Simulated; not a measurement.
# Zn2Na2Sb2Bi2IO4Lu, r2SCAN: a self-consistent calculation at fixed positions

Program: an electronic-structure code (development build), plane waves with its own PAW datasets. The cell is a stack of two films. It was generated, and needn't be a real material.

## Input

Lengths are in Å, energies in eV and positions fractional. Keys for the starting density, mixing and convergence are left out.

```yaml
crystal:
  lattice:
    - [4.11526, -0.003582, -0.038495]
    - [-0.007342, 8.802184, 0.037293]
    - [-0.079123, 0.0374, 8.589282]
  atoms:
    - { symbol: Zn, position: [0.159683, 0.029191, 0.360585] }
    - { symbol: Zn, position: [0.668024, 0.0185, 0.123531] }
    - { symbol: Na, position: [0.196249, 0.6477, 0.106113] }
    - { symbol: Na, position: [0.65923, 0.362413, 0.377719] }
    - { symbol: Sb, position: [0.179514, 0.241524, 0.092659] }
    - { symbol: Sb, position: [0.680195, 0.81216, 0.364234] }
    - { symbol: Bi, position: [0.435035, 0.458704, 0.874037] }
    - { symbol: Bi, position: [0.413231, 0.990454, 0.869126] }
    - { symbol: I, position: [0.974198, 0.217055, 0.626578] }
    - { symbol: O, position: [0.476546, 0.569563, 0.628545] }
    - { symbol: O, position: [0.94867, 0.595851, 0.858436] }
    - { symbol: O, position: [0.466813, 0.866803, 0.625019] }
    - { symbol: O, position: [0.951005, 0.860842, 0.854336] }
    - { symbol: Lu, position: [0.923068, 0.717187, 0.636701] }
kpoints:
  mp_grid: { grid: [5, 2, 2], shift: [0.0, 0.5, 0.0] }
magnetization:
  spin_polarized: false
scf:
  occupations: { method: fermi_dirac }
  lower_state_search: "off"
hamiltonian:
  pseudopotentials: { kind: paw }
  xc: r2scan
basis:
  ecutwfc: 500
```

## Result

- Free energy: -71994.9432 eV per cell, -5142.4959 eV per atom (its zero depends on the PAW datasets)
- Energy extrapolated to zero smearing: -71994.8923 eV per cell
- Valence electrons: 168
- k-points at the start of the run: 10
- Spin: not polarised

Electrons near each atom are the smooth valence density's integral over a sphere (radii in Å: Zn 1.40, Na 1.40, Sb 1.40, Bi 1.40, I 1.40, O 0.95, Lu 1.40). The spheres may overlap, only waves up to 11 Å⁻¹ are summed, and the values aren't ionic charges.

| Atom | Electrons |
|---|---|
| Zn 1 | 11.01 |
| Zn 2 | 11.33 |
| Na 3 | 8.27 |
| Na 4 | 8.22 |
| Sb 5 | 13.17 |
| Sb 6 | 13.17 |
| Bi 7 | 12.67 |
| Bi 8 | 12.77 |
| I 9 | 15.13 |
| O 10 | 5.59 |
| O 11 | 5.62 |
| O 12 | 5.58 |
| O 13 | 5.60 |
| Lu 14 | 23.00 |

Long-wave Fourier components of the smooth valence density, as its integral over the cell times exp(-iG·r), in electrons:

| h k l | d, Å | Re | Im |
|---|---|---|---|
| 0 1 0 | 8.802 | 14.4 | 15.4 |
| 0 0 1 | 8.588 | -4.72 | 20.5 |
| 0 1 1 | 6.173 | -16.8 | -30.4 |
| 0 1 -1 | 6.121 | 15.2 | 1.11 |
| 0 2 0 | 4.401 | -10.9 | -4.18 |
| 0 0 2 | 4.294 | -3.35 | -11.7 |
| 1 0 0 | 4.115 | 10.5 | 2.89 |
| 0 2 1 | 3.930 | 33.0 | -9.06 |
| 0 2 -1 | 3.903 | 21.4 | 1.13 |
| 0 1 2 | 3.872 | -2.69 | -3.60 |
| 0 1 -2 | 3.846 | -3.30 | -13.1 |
| 1 0 -1 | 3.738 | -11.8 | -33.9 |
| 1 -1 0 | 3.730 | 16.8 | -2.90 |
| 1 1 0 | 3.725 | -17.5 | 4.03 |

This state isn't known to be the ground state.
